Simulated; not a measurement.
# CdF4, PBE: a self-consistent calculation at fixed positions

Program: an electronic-structure code (development build), plane waves with its own PAW datasets. The cell is a crystal's, with a point defect. It was generated, and needn't be a real material.

## Input

Lengths are in Å, energies in eV and positions fractional. Keys for the starting density, mixing and convergence are left out.

```yaml
crystal:
  lattice:
    - [-2.688597, 5.404963, 2.683866]
    - [2.687521, 0.005016, 2.672759]
    - [2.684546, 2.696461, 0.007991]
  atoms:
    - { symbol: Cd, position: [0.49229, 0.495651, 0.036116] }
    - { symbol: F, position: [0.143867, 0.389755, 0.243754] }
    - { symbol: F, position: [0.631466, 0.879481, 0.253803] }
    - { symbol: F, position: [0.378104, 0.127766, 0.752837] }
    - { symbol: F, position: [0.873356, 0.60092, 0.758082] }
kpoints:
  mp_grid: { grid: [3, 6, 6], shift: [0.5, 0.5, 0.0] }
magnetization:
  spin_polarized: false
scf:
  occupations: { method: fermi_dirac }
  lower_state_search: "off"
hamiltonian:
  pseudopotentials: { kind: paw }
  xc: pbe
basis:
  ecutwfc: 420
```

## Result

- Free energy: -11481.4156 eV per cell, -2296.2831 eV per atom (its zero depends on the PAW datasets)
- Energy extrapolated to zero smearing: -11481.2486 eV per cell
- Valence electrons: 48
- k-points at the start of the run: 54
- Spin: not polarised

Electrons near each atom are the smooth valence density's integral over a sphere (radii in Å: Cd 1.40, F 0.96). The spheres may overlap, only waves up to 11 Å⁻¹ are summed, and the values aren't ionic charges.

| Atom | Electrons |
|---|---|
| Cd 1 | 18.54 |
| F 2 | 6.42 |
| F 3 | 6.57 |
| F 4 | 6.60 |
| F 5 | 6.36 |

Long-wave Fourier components of the smooth valence density, as its integral over the cell times exp(-iG·r), in electrons:

| h k l | d, Å | Re | Im |
|---|---|---|---|
| 1 0 0 | 6.213 | -18.2 | -1.06 |
| 1 0 1 | 3.244 | -13.7 | 2.54 |
| 0 1 1 | 3.241 | -13.1 | 2.29 |
| 0 1 0 | 3.223 | -14.7 | -0.84 |
| 2 0 0 | 3.106 | 12.0 | 1.47 |
| 1 1 1 | 3.106 | 15.3 | -2.11 |
| 1 -1 0 | 3.098 | 13.1 | 0.35 |
| 0 0 1 | 3.093 | 13.8 | -3.08 |
| 2 0 1 | 2.698 | -7.72 | 0.35 |
| 1 -1 -1 | 2.686 | -8.10 | 3.70 |
| 1 1 0 | 2.671 | -7.56 | 1.72 |
| 2 1 1 | 2.470 | -10.6 | 1.25 |
| 2 -1 0 | 2.470 | -11.8 | -1.46 |
| 1 0 -1 | 2.456 | -10.6 | -3.43 |

This state isn't known to be the ground state.
